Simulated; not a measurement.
# Sb2MnTaEu, a composed functional: a self-consistent calculation at fixed positions

Program: an electronic-structure code (development build), plane waves with its own PAW datasets. The cell is a crystal's, with a point defect. It was generated, and needn't be a real material.

## Input

Lengths are in Å, energies in eV and positions fractional. Keys for the starting density, mixing and convergence are left out.

```yaml
crystal:
  lattice:
    - [4.638963, -0.002249, 0.00096]
    - [-2.32143, 4.020328, -0.001023]
    - [0.00161, -0.001051, 7.774601]
  atoms:
    - { symbol: Sb, position: [0.338911, 0.670306, 0.265129] }
    - { symbol: Sb, position: [0.685045, 0.320688, 0.735614] }
    - { symbol: Mn, position: [0.387312, 0.691039, 0.59009] }
    - { symbol: Ta, position: [0.664526, 0.317789, 0.372938] }
    - { symbol: Eu, position: [0.014094, 0.956839, 0.966119] }
kpoints:
  mp_grid: { grid: [5, 5, 3], shift: [0.5, 0.0, 0.5] }
magnetization:
  spin_polarized: false
scf:
  occupations: { method: fermi_dirac }
  lower_state_search: "off"
hamiltonian:
  pseudopotentials: { kind: paw }
  xc: { exchange: slater, correlation: pbe }
basis:
  ecutwfc: 420
```

## Result

- Free energy: -34452.3882 eV per cell, -6890.4776 eV per atom (its zero depends on the PAW datasets)
- Energy extrapolated to zero smearing: -34451.8333 eV per cell
- Valence electrons: 75
- k-points at the start of the run: 38
- Spin: not polarised

Electrons near each atom are the smooth valence density's integral over a sphere (radii in Å: Sb 1.40, Mn 1.40, Ta 1.40, Eu 1.40). The spheres may overlap, only waves up to 11 Å⁻¹ are summed, and the values aren't ionic charges.

| Atom | Electrons |
|---|---|
| Sb 1 | 13.31 |
| Sb 2 | 13.16 |
| Mn 3 | 14.16 |
| Ta 4 | 10.93 |
| Eu 5 | 14.63 |

Long-wave Fourier components of the smooth valence density, as its integral over the cell times exp(-iG·r), in electrons:

| h k l | d, Å | Re | Im |
|---|---|---|---|
| 0 0 1 | 7.775 | -7.63 | 2.54 |
| 1 -1 0 | 4.020 | -10.2 | 1.40 |
| 0 1 0 | 4.019 | -6.32 | 6.32 |
| 1 0 0 | 4.016 | -11.8 | -0.73 |
| 0 0 2 | 3.887 | -5.44 | 2.52 |
| 1 -1 1 | 3.571 | 24.2 | -6.96 |
| 0 1 -1 | 3.571 | 10.3 | -4.03 |
| 0 1 1 | 3.570 | 23.3 | 1.62 |
| 1 -1 -1 | 3.570 | 10.5 | -10.2 |
| 1 0 1 | 3.569 | 12.8 | 2.52 |
| 1 0 -1 | 3.568 | 30.4 | -1.21 |
| 1 -1 2 | 2.795 | 27.7 | 3.47 |
| 0 1 -2 | 2.795 | 4.01 | 2.22 |
| 0 1 2 | 2.794 | 23.7 | 10.6 |

This state isn't known to be the ground state.
